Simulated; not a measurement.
# Rh4Eu2, HSE06: a self-consistent calculation at fixed positions

Program: an electronic-structure code (development build), plane waves with its own PAW datasets. The cell is strained, with displaced atoms. It was generated, and needn't be a real material.

## Input

Lengths are in Å, energies in eV and positions fractional. Keys for the starting density, mixing and convergence are left out.

```yaml
crystal:
  lattice:
    - [-0.038718, 3.846489, 3.813012]
    - [3.696853, -0.05102, 3.825314]
    - [3.635876, 3.797814, 0.009958]
  atoms:
    - { symbol: Rh, position: [0.633646, 0.608024, 0.626967], spin: 1.0 }
    - { symbol: Rh, position: [0.133569, 0.618267, 0.629333], spin: 1.0 }
    - { symbol: Rh, position: [0.620344, 0.626434, 0.118338], spin: 1.0 }
    - { symbol: Rh, position: [0.63117, 0.112336, 0.633244], spin: 1.0 }
    - { symbol: Eu, position: [0.009182, 0.010831, 0.990073], spin: 7.0 }
    - { symbol: Eu, position: [0.238926, 0.245438, 0.2548], spin: 7.0 }
kpoints:
  mp_grid: { grid: [3, 2, 3], shift: [0, 0, 0] }
magnetization:
  spin_polarized: true
scf:
  occupations: { method: fermi_dirac }
hamiltonian:
  pseudopotentials: { kind: paw }
  xc: hse06
basis:
  ecutwfc: 420
```

## Result

The hybrid ran on the mesh above. Its free energy and density were then corrected to a 4×4×4 mesh, by adding the change that a PBE run showed between the two meshes.

- Free energy: -43158.7965 eV per cell, -7193.1327 eV per atom (its zero depends on the PAW datasets)
- Valence electrons: 102
- k-points at the start of the run: 10
- Spin: collinear
- Total spin moment of the cell: about 12.0 μB

Electrons near each atom are the smooth valence density's integral over a sphere (radii in Å: Rh 1.40, Eu 1.40). The spheres may overlap, only waves up to 11 Å⁻¹ are summed, and the values aren't ionic charges. The spin moments are the program's own, from other spheres that don't overlap.

| Atom | Electrons | Spin moment, μB |
|---|---|---|
| Rh 1 | 16.39 | -0.78 |
| Rh 2 | 16.39 | -0.67 |
| Rh 3 | 16.41 | -0.73 |
| Rh 4 | 16.39 | -0.64 |
| Eu 5 | 14.94 | 6.77 |
| Eu 6 | 14.98 | 6.83 |

Long-wave Fourier components of the smooth valence density, as its integral over the cell times exp(-iG·r), in electrons:

| h k l | d, Å | Re | Im |
|---|---|---|---|
| 0 1 0 | 4.414 | -6.81 | 5.09 |
| 1 0 0 | 4.394 | -5.61 | 5.95 |
| 1 1 1 | 4.334 | -7.69 | -7.08 |
| 0 0 1 | 4.319 | -5.67 | 8.58 |
| 1 0 1 | 3.847 | -1.90 | -0.39 |
| 1 1 0 | 3.814 | 0.48 | -2.59 |
| 0 1 1 | 3.685 | 0.57 | 0.00 |
| 0 1 -1 | 2.709 | 17.5 | 0.43 |
| 2 1 1 | 2.708 | 17.4 | 1.60 |
| 1 -1 0 | 2.697 | 17.4 | 1.36 |
| 1 2 1 | 2.658 | 17.2 | -1.82 |
| 1 0 -1 | 2.642 | 17.0 | -0.06 |
| 1 1 2 | 2.626 | 17.0 | -2.15 |
| 1 -1 1 | 2.328 | 18.9 | -18.8 |

This state isn't known to be the ground state.
